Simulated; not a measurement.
# O8W2Ru2, PBE: a self-consistent calculation at fixed positions

Program: an electronic-structure code (development build), plane waves with its own PAW datasets. The cell is a known structure type with other elements put in, then strained and with its atoms displaced. It was generated, and needn't be a real material.

## Input

Lengths are in Å, energies in eV and positions fractional. Keys for the starting density, mixing and convergence are left out.

```yaml
crystal:
  lattice:
    - [4.660103, -0.133767, -0.017463]
    - [-0.162914, 5.490056, -0.061172]
    - [-0.018517, -0.053258, 5.000664]
  atoms:
    - { symbol: O, position: [0.260965, 0.381918, 0.384638] }
    - { symbol: O, position: [0.742437, 0.379309, 0.115161] }
    - { symbol: O, position: [0.721803, 0.63471, 0.62315] }
    - { symbol: O, position: [0.294362, 0.638655, 0.865563] }
    - { symbol: W, position: [0.002987, 0.177747, 0.241403] }
    - { symbol: W, position: [0.004678, 0.811503, 0.762225] }
    - { symbol: O, position: [0.182405, 0.104647, 0.927372] }
    - { symbol: O, position: [0.761747, 0.120996, 0.579925] }
    - { symbol: O, position: [0.781823, 0.904595, 0.063443] }
    - { symbol: O, position: [0.213365, 0.886821, 0.455225] }
    - { symbol: Ru, position: [0.494788, 0.659484, 0.2412] }
    - { symbol: Ru, position: [0.478578, 0.342674, 0.740923] }
kpoints:
  mp_grid: { grid: [4, 4, 4], shift: [0.5, 0.0, 0.5] }
magnetization:
  spin_polarized: false
scf:
  occupations: { method: fermi_dirac }
  lower_state_search: "off"
hamiltonian:
  pseudopotentials: { kind: paw }
  xc: pbe
basis:
  ecutwfc: 420
```

## Result

- Free energy: -37061.7274 eV per cell, -3088.4773 eV per atom (its zero depends on the PAW datasets)
- Energy extrapolated to zero smearing: -37061.6351 eV per cell
- Valence electrons: 108
- k-points at the start of the run: 32
- Spin: not polarised

Electrons near each atom are the smooth valence density's integral over a sphere (radii in Å: O 0.95, W 1.40, Ru 1.40). The spheres may overlap, only waves up to 11 Å⁻¹ are summed, and the values aren't ionic charges.

| Atom | Electrons |
|---|---|
| O 1 | 5.94 |
| O 2 | 5.79 |
| O 3 | 5.92 |
| O 4 | 5.89 |
| W 5 | 13.93 |
| W 6 | 14.18 |
| O 7 | 5.94 |
| O 8 | 5.70 |
| O 9 | 5.88 |
| O 10 | 5.79 |
| Ru 11 | 15.37 |
| Ru 12 | 15.50 |

Long-wave Fourier components of the smooth valence density, as its integral over the cell times exp(-iG·r), in electrons:

| h k l | d, Å | Re | Im |
|---|---|---|---|
| 0 1 0 | 5.482 | -3.69 | 0.76 |
| 0 0 1 | 5.000 | 0.94 | 2.01 |
| 1 0 0 | 4.654 | -2.99 | -1.89 |
| 0 1 -1 | 3.736 | 3.24 | 0.51 |
| 1 -1 0 | 3.655 | 24.1 | 2.58 |
| 0 1 1 | 3.654 | -0.69 | 1.13 |
| 1 1 0 | 3.450 | 23.8 | -0.29 |
| 1 0 -1 | 3.421 | 0.69 | 2.20 |
| 1 0 1 | 3.392 | 3.61 | 0.69 |
| 1 -1 1 | 2.962 | 28.5 | 2.68 |
| 1 -1 -1 | 2.939 | -23.7 | 0.85 |
| 1 1 -1 | 2.867 | 26.3 | -2.34 |
| 1 1 1 | 2.813 | -24.4 | -1.85 |
| 0 2 0 | 2.741 | -13.1 | -0.58 |

This state isn't known to be the ground state.
